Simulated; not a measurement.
# Ni3Al3Tb3, a composed functional: a self-consistent calculation at fixed positions

Program: an electronic-structure code (development build), plane waves with its own PAW datasets. The cell is a slab in vacuum. It was generated, and needn't be a real material.

## Input

Lengths are in Å, energies in eV and positions fractional. Keys for the starting density, mixing and convergence are left out.

```yaml
crystal:
  lattice:
    - [7.075053, 0.0, 0.0]
    - [-3.518375, 6.111889, 0.0]
    - [0.0, 0.0, 12.032135]
  atoms:
    - { symbol: Ni, position: [0.988274, 0.983757, 0.07683] }
    - { symbol: Al, position: [0.265695, 0.995756, 0.253668] }
    - { symbol: Al, position: [0.748567, 0.749312, 0.242691] }
    - { symbol: Al, position: [0.005678, 0.259989, 0.249434] }
    - { symbol: Ni, position: [0.315156, 0.646187, 0.230945] }
    - { symbol: Ni, position: [0.691088, 0.34746, 0.257617] }
    - { symbol: Tb, position: [0.564422, 0.979118, 0.083857] }
    - { symbol: Tb, position: [0.475788, 0.465069, 0.082793] }
    - { symbol: Tb, position: [0.989852, 0.541265, 0.091446] }
kpoints:
  mp_grid: { grid: [3, 3, 1], shift: [0.5, 0.5, 0.0] }
magnetization:
  spin_polarized: false
scf:
  occupations: { method: gaussian, width: 0.1465 }
  lower_state_search: "off"
hamiltonian:
  pseudopotentials: { kind: paw }
  xc: { exchange: { pbe: 0.28, b88: 0.72 }, correlation: lyp }
basis:
  ecutwfc: 420
```

## Result

- Free energy: -49012.2363 eV per cell, -5445.8040 eV per atom (its zero depends on the PAW datasets)
- Energy extrapolated to zero smearing: -49012.0501 eV per cell
- Valence electrons: 120
- k-points at the start of the run: 5
- Spin: not polarised

Electrons near each atom are the smooth valence density's integral over a sphere (radii in Å: Ni 1.38, Al 1.40, Tb 1.40). The spheres may overlap, only waves up to 11 Å⁻¹ are summed, and the values aren't ionic charges.

| Atom | Electrons |
|---|---|
| Ni 1 | 17.30 |
| Al 2 | 1.81 |
| Al 3 | 1.97 |
| Al 4 | 1.95 |
| Ni 5 | 17.58 |
| Ni 6 | 17.41 |
| Tb 7 | 16.91 |
| Tb 8 | 16.93 |
| Tb 9 | 16.99 |

Long-wave Fourier components of the smooth valence density, as its integral over the cell times exp(-iG·r), in electrons:

| h k l | d, Å | Re | Im |
|---|---|---|---|
| 0 0 1 | 12.032 | 63.8 | -79.8 |
| 1 0 0 | 6.132 | -9.07 | 6.49 |
| 1 -1 0 | 6.115 | -12.2 | 2.35 |
| 0 1 0 | 6.112 | -16.9 | 4.21 |
| 0 0 2 | 6.016 | -6.51 | -59.9 |
| 1 0 1 | 5.463 | 4.63 | 12.7 |
| 1 0 -1 | 5.463 | -2.13 | -6.96 |
| 1 -1 1 | 5.451 | 4.83 | 19.0 |
| 1 -1 -1 | 5.451 | 2.32 | -11.3 |
| 0 1 1 | 5.449 | 3.04 | 24.3 |
| 0 1 -1 | 5.449 | -0.84 | -12.3 |
| 1 0 2 | 4.294 | 11.8 | 1.11 |
| 1 0 -2 | 4.294 | 11.2 | 3.28 |
| 1 -1 2 | 4.289 | 25.0 | -0.36 |

This state isn't known to be the ground state.
